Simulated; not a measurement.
# Si2ThPt2, PBE: a self-consistent calculation at fixed positions

Program: an electronic-structure code (development build), plane waves with its own PAW datasets. The cell is a known structure type with other elements put in, at an estimated volume. It was generated, and needn't be a real material.

## Input

Lengths are in Å, energies in eV and positions fractional. Keys for the starting density, mixing and convergence are left out.

```yaml
crystal:
  lattice:
    - [0.0, 4.236965, 0.0]
    - [4.236965, 0.0, 0.0]
    - [2.118482, 2.118482, -4.883693]
  atoms:
    - { symbol: Si, position: [0.375, 0.375, 0.25] }
    - { symbol: Si, position: [0.625, 0.625, 0.75] }
    - { symbol: Th, position: [0.0, 0.0, 0.0] }
    - { symbol: Pt, position: [0.75, 0.25, 0.5] }
    - { symbol: Pt, position: [0.25, 0.75, 0.5] }
kpoints:
  mp_grid: { grid: [5, 5, 4], shift: [0.5, 0.5, 0.5] }
magnetization:
  spin_polarized: false
scf:
  occupations: { method: fermi_dirac }
  lower_state_search: "off"
hamiltonian:
  pseudopotentials: { kind: paw }
  xc: pbe
basis:
  ecutwfc: 420
```

## Result

- Free energy: -39556.3563 eV per cell, -7911.2713 eV per atom (its zero depends on the PAW datasets)
- Energy extrapolated to zero smearing: -39556.3174 eV per cell
- Valence electrons: 56
- k-points at the start of the run: 30
- Spin: not polarised

Electrons near each atom are the smooth valence density's integral over a sphere (radii in Å: Si 1.40, Th 1.40, Pt 1.40). The spheres may overlap, only waves up to 11 Å⁻¹ are summed, and the values aren't ionic charges.

| Atom | Electrons |
|---|---|
| Si 1 | 3.88 |
| Si 2 | 3.88 |
| Th 3 | 8.53 |
| Pt 4 | 17.31 |
| Pt 5 | 17.31 |

Long-wave Fourier components of the smooth valence density, as its integral over the cell times exp(-iG·r), in electrons:

| h k l | d, Å | Re | Im |
|---|---|---|---|
| 0 0 1 | 4.884 | -21.8 | 0.00 |
| 0 1 0 | 3.887 | 3.18 | 0.00 |
| 0 1 1 | 3.887 | 3.18 | 0.00 |
| 1 0 0 | 3.887 | 3.18 | 0.00 |
| 1 0 1 | 3.887 | 3.18 | 0.00 |
| 1 1 1 | 2.996 | -15.9 | 0.00 |
| 1 -1 0 | 2.996 | -15.9 | 0.00 |
| 0 1 2 | 2.582 | 3.48 | 0.00 |
| 0 1 -1 | 2.582 | 3.47 | 0.00 |
| 1 0 2 | 2.582 | 3.48 | 0.00 |
| 1 0 -1 | 2.582 | 3.47 | 0.00 |
| 1 -1 1 | 2.554 | 20.8 | 0.00 |
| 1 -1 -1 | 2.554 | 20.8 | 0.00 |
| 1 1 0 | 2.554 | 20.8 | 0.00 |

This state isn't known to be the ground state.
